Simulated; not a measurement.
# Ge3VB, a composed functional: a self-consistent calculation at fixed positions

Program: an electronic-structure code (development build), plane waves with its own PAW datasets. The cell is a known structure type with other elements put in, at an estimated volume. It was generated, and needn't be a real material.

## Input

Lengths are in Å, energies in eV and positions fractional. Keys for the starting density, mixing and convergence are left out.

```yaml
crystal:
  lattice:
    - [4.095068, 0.0, 0.0]
    - [0.0, 4.095068, 0.0]
    - [0.0, 0.0, 4.095068]
  atoms:
    - { symbol: Ge, position: [0.0, 0.5, 0.5] }
    - { symbol: Ge, position: [0.5, 0.0, 0.5] }
    - { symbol: Ge, position: [0.5, 0.5, 0.0] }
    - { symbol: V, position: [0.0, 0.0, 0.0] }
    - { symbol: B, position: [0.5, 0.5, 0.5] }
kpoints:
  mp_grid: { grid: [5, 5, 5], shift: [0.5, 0.5, 0.5] }
magnetization:
  spin_polarized: false
scf:
  occupations: { method: fermi_dirac }
  lower_state_search: "off"
hamiltonian:
  pseudopotentials: { kind: paw }
  xc: { exchange: r2scan, correlation: pbesol }
basis:
  ecutwfc: 500
```

## Result

- Free energy: -15995.8506 eV per cell, -3199.1701 eV per atom (its zero depends on the PAW datasets)
- Energy extrapolated to zero smearing: -15995.7846 eV per cell
- Valence electrons: 58
- k-points at the start of the run: 10
- Spin: not polarised

Electrons near each atom are the smooth valence density's integral over a sphere (radii in Å: Ge 1.40, V 1.40, B 1.15). The spheres may overlap, only waves up to 11 Å⁻¹ are summed, and the values aren't ionic charges.

| Atom | Electrons |
|---|---|
| Ge 1 | 13.33 |
| Ge 2 | 13.33 |
| Ge 3 | 13.33 |
| V 4 | 11.93 |
| B 5 | 3.57 |

Long-wave Fourier components of the smooth valence density, as its integral over the cell times exp(-iG·r), in electrons:

| h k l | d, Å | Re | Im |
|---|---|---|---|
| 0 0 1 | 4.095 | -3.23 | 0.00 |
| 0 1 0 | 4.095 | -3.23 | 0.00 |
| 1 0 0 | 4.095 | -3.23 | 0.00 |
| 0 1 1 | 2.896 | 0.02 | 0.00 |
| 0 1 -1 | 2.896 | 0.02 | 0.00 |
| 1 0 1 | 2.896 | 0.02 | 0.00 |
| 1 0 -1 | 2.896 | 0.02 | 0.00 |
| 1 1 0 | 2.896 | 0.02 | 0.00 |
| 1 -1 0 | 2.896 | 0.02 | 0.00 |
| 1 1 1 | 2.364 | 30.8 | 0.00 |
| 1 1 -1 | 2.364 | 30.8 | 0.00 |
| 1 -1 1 | 2.364 | 30.8 | 0.00 |
| 1 -1 -1 | 2.364 | 30.8 | 0.00 |
| 0 0 2 | 2.047 | 28.8 | 0.00 |

This state isn't known to be the ground state.
